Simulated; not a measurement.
# BeN2, r2SCAN: a self-consistent calculation at fixed positions

Program: an electronic-structure code (development build), plane waves with its own PAW datasets. The system is an isolated atom, molecule or cluster in a periodic box.

## Input

Lengths are in Å, energies in eV and positions fractional. Keys for the starting density, mixing and convergence are left out.

```yaml
crystal:
  lattice:
    - [10.269323, 0.0, 0.0]
    - [0.0, 10.509327, 0.0]
    - [0.0, 0.0, 11.084103]
  atoms:
    - { symbol: Be, position: [0.462215092, 0.47290053, 0.48634143], spin: 2.0 }
    - { symbol: "N", position: [0.537784908, 0.552618428, 0.412050686] }
    - { symbol: "N", position: [0.535977011, 0.447381572, 0.587949314] }
kpoints:
  mp_grid: { grid: [1, 1, 1], shift: [0.0, 0.0, 0.0] }
magnetization:
  spin_polarized: true
scf:
  occupations: { method: fermi_dirac }
hamiltonian:
  pseudopotentials: { kind: paw }
  xc: r2scan
basis:
  ecutwfc: 500
```

## Result

- Free energy: -853.9123 eV per cell, -284.6374 eV per atom (its zero depends on the PAW datasets)
- Energy extrapolated to zero smearing: -853.9123 eV per cell
- Valence electrons: 12
- k-points at the start of the run: 1
- Spin: collinear
- Total spin moment of the cell: about 0.0 μB

Electrons near each atom are the smooth valence density's integral over a sphere (radii in Å: Be 1.31, N 1.02). The spheres may overlap, only waves up to 11 Å⁻¹ are summed, and the values aren't ionic charges. The spin moments are the program's own, from other spheres that don't overlap.

| Atom | Electrons | Spin moment, μB |
|---|---|---|
| Be 1 | 4.31 | 0.00 |
| N 2 | 4.49 | 0.69 |
| N 3 | 4.51 | -0.67 |

Long-wave Fourier components of the smooth valence density, as its integral over the cell times exp(-iG·r), in electrons:

| h k l | d, Å | Re | Im |
|---|---|---|---|
| 0 0 1 | 11.084 | -9.97 | -0.09 |
| 0 1 0 | 10.509 | -10.9 | -0.18 |
| 1 0 0 | 10.269 | -11.1 | 2.14 |
| 0 1 1 | 7.626 | 10.8 | 0.24 |
| 0 1 -1 | 7.626 | 7.36 | 0.09 |
| 1 0 1 | 7.533 | 9.25 | -1.64 |
| 1 0 -1 | 7.533 | 9.25 | -1.79 |
| 1 1 0 | 7.345 | 10.0 | -1.76 |
| 1 -1 0 | 7.345 | 10.2 | -2.11 |
| 1 1 1 | 6.123 | -9.92 | 1.71 |
| 1 1 -1 | 6.123 | -6.79 | 1.06 |
| 1 -1 1 | 6.123 | -6.91 | 1.26 |
| 1 -1 -1 | 6.123 | -10.1 | 2.18 |
| 0 0 2 | 5.542 | 5.09 | 0.16 |

This state isn't known to be the ground state.
